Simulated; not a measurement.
# I6MnCs2Na, r2SCAN with spin-orbit coupling: a self-consistent calculation at fixed positions

Program: an electronic-structure code (development build), plane waves with its own PAW datasets. The cell is a known structure type with other elements put in, at an estimated volume. It was generated, and needn't be a real material.

## Input

Lengths are in Å, energies in eV and positions fractional. Keys for the starting density, mixing and convergence are left out.

```yaml
crystal:
  lattice:
    - [0.0, 7.541189, 0.0]
    - [7.541189, 0.0, 0.0]
    - [3.770594, 3.770594, -5.520431]
  atoms:
    - { symbol: I, position: [0.231, 0.231, 0.538] }
    - { symbol: I, position: [0.769, 0.769, 0.462] }
    - { symbol: Mn, position: [0.0, 0.0, 0.0] }
    - { symbol: Cs, position: [0.75, 0.25, 0.5] }
    - { symbol: Cs, position: [0.25, 0.75, 0.5] }
    - { symbol: I, position: [0.221, 0.221, 0.0] }
    - { symbol: I, position: [0.221, 0.779, 0.0] }
    - { symbol: I, position: [0.779, 0.779, 0.0] }
    - { symbol: I, position: [0.779, 0.221, 0.0] }
    - { symbol: Na, position: [0.5, 0.5, 0.0] }
kpoints:
  mp_grid: { grid: [3, 3, 3], shift: [0.0, 0.0, 0.0] }
magnetization:
  noncollinear: true
  spin_orbit: true
scf:
  occupations: { method: cold, width: 0.016 }
hamiltonian:
  pseudopotentials: { kind: paw_fr }
  xc: r2scan
basis:
  ecutwfc: 500
```

## Result

- Free energy: -61840.0276 eV per cell, -6184.0028 eV per atom (its zero depends on the PAW datasets)
- Energy extrapolated to zero smearing: -61840.0279 eV per cell
- Valence electrons: 144
- k-points at the start of the run: 6
- Spin: spinor wavefunctions, with every site's spin moment under 0.01 μB

Electrons near each atom are the smooth valence density's integral over a sphere (radii in Å: I 1.40, Mn 1.40, Cs 1.40, Na 1.40). The spheres may overlap, only waves up to 11 Å⁻¹ are summed, and the values aren't ionic charges.

| Atom | Electrons |
|---|---|
| I 1 | 15.24 |
| I 2 | 15.24 |
| Mn 3 | 15.47 |
| Cs 4 | 6.70 |
| Cs 5 | 6.70 |
| I 6 | 15.30 |
| I 7 | 15.30 |
| I 8 | 15.30 |
| I 9 | 15.30 |
| Na 10 | 8.31 |

Long-wave Fourier components of the smooth valence density, as its integral over the cell times exp(-iG·r), in electrons:

| h k l | d, Å | Re | Im |
|---|---|---|---|
| 0 1 0 | 6.227 | 19.7 | 0.00 |
| 0 1 1 | 6.227 | 19.7 | 0.00 |
| 1 0 0 | 6.227 | 19.7 | 0.00 |
| 1 0 1 | 6.227 | 19.7 | 0.00 |
| 0 0 1 | 5.520 | 38.1 | 0.00 |
| 1 1 1 | 5.332 | 38.9 | 0.00 |
| 1 -1 0 | 5.332 | 38.9 | 0.00 |
| 1 1 0 | 3.835 | 5.72 | 0.00 |
| 1 1 2 | 3.835 | 5.72 | 0.00 |
| 1 -1 1 | 3.835 | 5.72 | 0.00 |
| 1 -1 -1 | 3.835 | 5.72 | 0.00 |
| 0 2 1 | 3.771 | 6.57 | 0.00 |
| 2 0 1 | 3.771 | 6.57 | 0.00 |
| 0 1 2 | 3.307 | 4.49 | 0.00 |

A later search on this cell and these settings reached a state 126 meV per atom lower, so the state above isn't the ground state.
